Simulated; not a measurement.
# Eu2P2, PBE +U: a self-consistent calculation at fixed positions

Program: an electronic-structure code (development build), plane waves with its own PAW datasets. The cell is a known structure type with other elements put in, at an estimated volume. It was generated, and needn't be a real material.

## Input

Lengths are in Å, energies in eV and positions fractional. Keys for the starting density, mixing and convergence are left out.

```yaml
crystal:
  lattice:
    - [5.74177676, 2.87088838, 2.87088838]
    - [2.87088838, 5.74177676, 2.87088838]
    - [2.87088838, 2.87088838, 5.74177676]
  atoms:
    - { symbol: Eu, position: [0.0, 0.0, 0.0], spin: 6.0 }
    - { symbol: Eu, position: [0.5, 0.5, 0.5], spin: -6.0 }
    - { symbol: P, position: [0.25, 0.25, 0.25] }
    - { symbol: P, position: [0.75, 0.75, 0.75] }
kpoints:
  mp_grid: { grid: [5, 5, 5], shift: [0.5, 0.5, 0.5] }
magnetization:
  spin_polarized: true
scf:
  occupations: { method: fermi_dirac }
hamiltonian:
  pseudopotentials: { kind: paw }
  xc: pbe
  hubbard:
    projectors: all-electron-ortho-atomic
    sites: [{ species: Eu, l: f, u_eff: 5.49 }]
basis:
  ecutwfc: 420
```

## Result

- Free energy: -19047.0418 eV per cell, -4761.7604 eV per atom (its zero depends on the PAW datasets)
- Energy extrapolated to zero smearing: -19046.9721 eV per cell
- Valence electrons: 44
- k-points at the start of the run: 19
- Spin: collinear
- Total spin moment of the cell: about 0.0 μB

Electrons near each atom are the smooth valence density's integral over a sphere (radii in Å: Eu 1.40, P 1.39). The spheres may overlap, only waves up to 11 Å⁻¹ are summed, and the values aren't ionic charges. The spin moments are the program's own, from other spheres that don't overlap.

| Atom | Electrons | Spin moment, μB |
|---|---|---|
| Eu 1 | 14.81 | 6.43 |
| Eu 2 | 14.81 | -6.43 |
| P 3 | 4.56 | 0.00 |
| P 4 | 4.56 | 0.00 |

Long-wave Fourier components of the smooth valence density, as its integral over the cell times exp(-iG·r), in electrons:

| h k l | d, Å | Re | Im |
|---|---|---|---|
| 2 2 2 | 3.315 | 16.5 | 0.00 |
| 1 0 1 | 3.315 | 16.5 | 0.00 |
| 1 1 0 | 3.315 | 16.5 | 0.00 |
| 0 1 1 | 3.315 | 16.5 | 0.00 |
| 1 1 2 | 2.871 | 21.8 | 0.00 |
| 1 2 1 | 2.871 | 21.8 | 0.00 |
| 2 1 1 | 2.871 | 21.8 | 0.00 |
| 3 3 2 | 2.030 | 12.8 | 0.00 |
| 0 1 -1 | 2.030 | 12.8 | 0.00 |
| 1 0 -1 | 2.030 | 12.8 | 0.00 |
| 1 -1 0 | 2.030 | 12.8 | 0.00 |
| 2 3 3 | 2.030 | 12.8 | 0.00 |
| 3 2 3 | 2.030 | 12.8 | 0.00 |
| 3 4 3 | 1.731 | 9.20 | 0.00 |

This state isn't known to be the ground state.
